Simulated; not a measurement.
# Te2Er6Mn, a composed functional: a self-consistent calculation at fixed positions

Program: an electronic-structure code (development build), plane waves with its own PAW datasets. The cell is a known structure type with other elements put in, at an estimated volume. It was generated, and needn't be a real material.

## Input

Lengths are in Å, energies in eV and positions fractional. Keys for the starting density, mixing and convergence are left out.

```yaml
crystal:
  lattice:
    - [8.16155591, 0.0, 0.0]
    - [-4.08077746, 7.06811927, 0.0]
    - [0.0, 0.0, 4.19865489]
  atoms:
    - { symbol: Te, position: [0.3333, 0.6667, 0.0] }
    - { symbol: Te, position: [0.6667, 0.3333, 0.0] }
    - { symbol: Er, position: [0.242, 0.0, 0.0] }
    - { symbol: Er, position: [0.758, 0.758, 0.0] }
    - { symbol: Er, position: [0.0, 0.242, 0.0] }
    - { symbol: Er, position: [0.597, 0.0, 0.5] }
    - { symbol: Er, position: [0.403, 0.403, 0.5] }
    - { symbol: Er, position: [0.0, 0.597, 0.5] }
    - { symbol: Mn, position: [0.0, 0.0, 0.5] }
kpoints:
  mp_grid: { grid: [3, 3, 4], shift: [0.0, 0.0, 0.0] }
magnetization:
  spin_polarized: false
scf:
  occupations: { method: fermi_dirac }
  lower_state_search: "off"
hamiltonian:
  pseudopotentials: { kind: paw }
  xc: { exchange: { pbe: 0.36, rpbe: 0.64 }, correlation: lyp }
basis:
  ecutwfc: 420
```

## Result

- Free energy: -90373.2498 eV per cell, -10041.4722 eV per atom (its zero depends on the PAW datasets)
- Energy extrapolated to zero smearing: -90371.6353 eV per cell
- Valence electrons: 179
- k-points at the start of the run: 12
- Spin: not polarised

Electrons near each atom are the smooth valence density's integral over a sphere (radii in Å: Te 1.40, Er 1.40, Mn 1.40). The spheres may overlap, only waves up to 11 Å⁻¹ are summed, and the values aren't ionic charges.

| Atom | Electrons |
|---|---|
| Te 1 | 14.31 |
| Te 2 | 14.31 |
| Er 3 | 20.10 |
| Er 4 | 20.10 |
| Er 5 | 20.10 |
| Er 6 | 20.03 |
| Er 7 | 20.03 |
| Er 8 | 20.03 |
| Mn 9 | 14.41 |

Long-wave Fourier components of the smooth valence density, as its integral over the cell times exp(-iG·r), in electrons:

| h k l | d, Å | Re | Im |
|---|---|---|---|
| 0 1 0 | 7.068 | 9.06 | 0.00 |
| 1 0 0 | 7.068 | 9.06 | 0.00 |
| 1 -1 0 | 7.068 | 9.05 | 0.00 |
| 0 0 1 | 4.199 | 11.4 | 0.00 |
| 1 1 0 | 4.081 | -1.79 | 3.18 |
| 1 -2 0 | 4.081 | -1.79 | 3.18 |
| 2 -1 0 | 4.081 | -1.79 | -3.18 |
| 0 1 1 | 3.610 | 5.67 | 0.00 |
| 0 1 -1 | 3.610 | 5.67 | 0.00 |
| 1 0 1 | 3.610 | 5.67 | 0.00 |
| 1 0 -1 | 3.610 | 5.67 | 0.00 |
| 1 -1 1 | 3.610 | 5.66 | 0.00 |
| 1 -1 -1 | 3.610 | 5.66 | 0.00 |
| 0 2 0 | 3.534 | 11.8 | 0.00 |

This state isn't known to be the ground state.
